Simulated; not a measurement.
# TbYO4, PBE +U: a self-consistent calculation at fixed positions

Program: an electronic-structure code (development build), plane waves with its own PAW datasets. The cell is a known structure type with other elements put in, at an estimated volume. It was generated, and needn't be a real material.

## Input

Lengths are in Å, energies in eV and positions fractional. Keys for the starting density, mixing and convergence are left out.

```yaml
crystal:
  lattice:
    - [2.65823, 2.850562, 0.0]
    - [2.65823, -2.850562, 0.0]
    - [0.0, 0.0, -5.586736]
  atoms:
    - { symbol: Tb, position: [0.0, 0.0, 0.0], spin: 6.0 }
    - { symbol: "Y", position: [0.5, 0.5, 0.5] }
    - { symbol: O, position: [0.5, 0.0, 0.75] }
    - { symbol: O, position: [0.0, 0.5, 0.25] }
    - { symbol: O, position: [0.5, 0.0, 0.25] }
    - { symbol: O, position: [0.0, 0.5, 0.75] }
kpoints:
  mp_grid: { grid: [5, 5, 3], shift: [0.0, 0.0, 0.5] }
magnetization:
  spin_polarized: true
scf:
  occupations: { method: cold, width: 0.0171 }
hamiltonian:
  pseudopotentials: { kind: paw }
  xc: pbe
  hubbard:
    projectors: all-electron-ortho-atomic
    sites: [{ species: Tb, l: f, u_eff: 3.96 }]
    double_counting: amf
basis:
  ecutwfc: 420
```

## Result

- Free energy: -16070.7824 eV per cell, -2678.4637 eV per atom (its zero depends on the PAW datasets)
- Energy extrapolated to zero smearing: -16070.7823 eV per cell
- Valence electrons: 54
- k-points at the start of the run: 38 (the crystal's symmetry wasn't imposed)
- Spin: collinear
- Total spin moment of the cell: about 2.0 μB

Electrons near each atom are the smooth valence density's integral over a sphere (radii in Å: Tb 1.40, Y 1.40, O 0.95). The spheres may overlap, only waves up to 11 Å⁻¹ are summed, and the values aren't ionic charges. The spin moments are the program's own, from other spheres that don't overlap.

| Atom | Electrons | Spin moment, μB |
|---|---|---|
| Tb 1 | 16.71 | 0.08 |
| Y 2 | 8.85 | -0.01 |
| O 3 | 5.57 | 0.47 |
| O 4 | 5.56 | 0.48 |
| O 5 | 5.57 | 0.47 |
| O 6 | 5.56 | 0.48 |

Eigenvalues of the Hubbard occupation matrices (spin up; spin down):

- Tb 1 4f: 0.01 0.01 0.04 1.00 1.00 1.00 1.00; 0.01 0.01 0.01 0.97 0.99 0.99 1.00

Long-wave Fourier components of the smooth valence density, as its integral over the cell times exp(-iG·r), in electrons:

| h k l | d, Å | Re | Im |
|---|---|---|---|
| 0 0 1 | 5.587 | 7.43 | 0.00 |
| 0 1 0 | 3.888 | 6.88 | 0.00 |
| 1 0 0 | 3.888 | 6.86 | 0.00 |
| 0 1 1 | 3.191 | 17.7 | 0.00 |
| 0 1 -1 | 3.191 | 17.7 | 0.00 |
| 1 0 1 | 3.191 | 17.7 | 0.00 |
| 1 0 -1 | 3.191 | 17.7 | 0.00 |
| 1 -1 0 | 2.851 | -1.36 | 0.00 |
| 0 0 2 | 2.793 | -1.42 | 0.00 |
| 1 1 0 | 2.658 | -1.60 | 0.00 |
| 1 -1 1 | 2.539 | 5.71 | 0.00 |
| 1 -1 -1 | 2.539 | 5.71 | 0.00 |
| 1 1 1 | 2.400 | 5.50 | 0.00 |
| 1 1 -1 | 2.400 | 5.50 | 0.00 |

This state isn't known to be the ground state. An open f shell has many self-consistent states, and a run often ends in a higher one.
